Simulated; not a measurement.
# Br4Rb2I2Pd, PBE: a self-consistent calculation at fixed positions

Program: an electronic-structure code (development build), plane waves with its own PAW datasets. The cell is disordered. It was generated, and needn't be a real material.

## Input

Lengths are in Å, energies in eV and positions fractional. Keys for the starting density, mixing and convergence are left out.

```yaml
crystal:
  lattice:
    - [6.097298, 0.148941, -0.755631]
    - [-0.591995, 7.605405, 0.14977]
    - [-0.655083, -1.058835, 7.435142]
  atoms:
    - { symbol: Br, position: [0.243939, 0.684509, 0.837351] }
    - { symbol: Br, position: [0.567335, 0.143955, 0.52287] }
    - { symbol: Br, position: [0.515674, 0.432503, 0.295824] }
    - { symbol: Br, position: [0.856845, 0.942844, 0.772664] }
    - { symbol: Rb, position: [0.746448, 0.4914, 0.87257] }
    - { symbol: Rb, position: [0.01747, 0.164237, 0.260421] }
    - { symbol: I, position: [0.90499, 0.705373, 0.354742] }
    - { symbol: I, position: [0.425087, 0.761315, 0.523982] }
    - { symbol: Pd, position: [0.485718, 0.905824, 0.16598] }
kpoints:
  mp_grid: { grid: [3, 3, 3], shift: [0.0, 0.0, 0.5] }
magnetization:
  spin_polarized: false
scf:
  occupations: { method: fermi_dirac }
  lower_state_search: "off"
hamiltonian:
  pseudopotentials: { kind: paw }
  xc: pbe
basis:
  ecutwfc: 420
```

## Result

- Free energy: -39668.7533 eV per cell, -4407.6393 eV per atom (its zero depends on the PAW datasets)
- Energy extrapolated to zero smearing: -39668.6259 eV per cell
- Valence electrons: 98
- k-points at the start of the run: 14
- Spin: not polarised

Electrons near each atom are the smooth valence density's integral over a sphere (radii in Å: Br 1.40, Rb 1.40, I 1.40, Pd 1.40). The spheres may overlap, only waves up to 11 Å⁻¹ are summed, and the values aren't ionic charges.

| Atom | Electrons |
|---|---|
| Br 1 | 6.01 |
| Br 2 | 5.99 |
| Br 3 | 6.01 |
| Br 4 | 6.00 |
| Rb 5 | 7.44 |
| Rb 6 | 7.43 |
| I 7 | 15.01 |
| I 8 | 14.93 |
| Pd 9 | 16.90 |

Long-wave Fourier components of the smooth valence density, as its integral over the cell times exp(-iG·r), in electrons:

| h k l | d, Å | Re | Im |
|---|---|---|---|
| 0 1 0 | 7.555 | 8.49 | 33.1 |
| 0 0 1 | 7.308 | -15.0 | -20.1 |
| 1 0 0 | 5.987 | -17.0 | 8.09 |
| 0 1 -1 | 5.627 | -2.36 | -2.26 |
| 1 0 -1 | 5.226 | 2.60 | -2.47 |
| 0 1 1 | 4.944 | 4.12 | -17.4 |
| 1 -1 0 | 4.891 | -12.7 | 4.15 |
| 1 1 0 | 4.516 | -4.25 | -11.5 |
| 1 1 -1 | 4.340 | 3.79 | -21.6 |
| 1 -1 -1 | 4.257 | 0.77 | 0.73 |
| 1 0 1 | 4.202 | 3.98 | 4.01 |
| 1 -1 1 | 3.896 | -3.30 | -0.84 |
| 0 2 0 | 3.777 | -11.9 | 2.60 |
| 0 0 2 | 3.654 | -8.79 | 7.69 |

This state isn't known to be the ground state.
